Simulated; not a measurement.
# Ni2Sn2, PBE: a self-consistent calculation at fixed positions

Program: an electronic-structure code (development build), plane waves with its own PAW datasets. The cell is a known structure type with other elements put in, at an estimated volume. It was generated, and needn't be a real material.

## Input

Lengths are in Å, energies in eV and positions fractional. Keys for the starting density, mixing and convergence are left out.

```yaml
crystal:
  lattice:
    - [3.178542, 0.0, 0.0]
    - [0.0, 6.357084, 0.0]
    - [0.0, 0.0, 3.178542]
  atoms:
    - { symbol: Ni, position: [0.5, 0.25, 0.5], spin: 1.45, spin_axis: [0.0, 0.0, 1.0] }
    - { symbol: Sn, position: [0.0, 0.0, 0.0] }
    - { symbol: Ni, position: [0.5, 0.75, 0.5], spin: 1.45, spin_axis: [0.86603, 0.0, 0.5] }
    - { symbol: Sn, position: [0.0, 0.5, 0.0] }
kpoints:
  mp_grid: { grid: [6, 3, 6], shift: [0.5, 0.0, 0.5] }
magnetization:
  noncollinear: true
  spin_orbit: false
scf:
  occupations: { method: fermi_dirac, width: 0.1416 }
hamiltonian:
  pseudopotentials: { kind: paw }
  xc: pbe
basis:
  ecutwfc: 420
```

## Result

The moments were held by a constraint that the input above leaves out: spin_locking {"lock_directions": true}.

- Free energy: -23727.8146 eV per cell, -5931.9537 eV per atom (its zero depends on the PAW datasets)
- Energy extrapolated to zero smearing: -23727.7447 eV per cell
- Valence electrons: 64
- k-points at the start of the run: 12
- Spin: spinor wavefunctions, with every site's spin moment under 0.01 μB

Electrons near each atom are the smooth valence density's integral over a sphere (radii in Å: Ni 1.38, Sn 1.40). The spheres may overlap, only waves up to 11 Å⁻¹ are summed, and the values aren't ionic charges.

| Atom | Electrons |
|---|---|
| Ni 1 | 17.66 |
| Sn 2 | 12.38 |
| Ni 3 | 17.66 |
| Sn 4 | 12.38 |

Long-wave Fourier components of the smooth valence density, as the integral over the cell of the density times exp(-iG·r), in electrons:

| h k l | d, Å | Re | Im |
|---|---|---|---|
| 0 0 1 | 3.179 | -10.9 | 0.00 |
| 0 2 0 | 3.179 | -10.9 | 0.00 |
| 1 0 0 | 3.179 | -10.9 | 0.00 |
| 0 2 1 | 2.248 | 35.0 | 0.00 |
| 0 2 -1 | 2.248 | 35.0 | 0.00 |
| 1 0 1 | 2.248 | 35.0 | 0.00 |
| 1 0 -1 | 2.248 | 35.0 | 0.00 |
| 1 2 0 | 2.248 | 35.0 | 0.00 |
| 1 -2 0 | 2.248 | 35.0 | 0.00 |
| 1 2 1 | 1.835 | -10.2 | 0.00 |
| 1 2 -1 | 1.835 | -10.2 | 0.00 |
| 1 -2 1 | 1.835 | -10.2 | 0.00 |
| 1 -2 -1 | 1.835 | -10.2 | 0.00 |
| 0 0 2 | 1.589 | 24.2 | 0.00 |
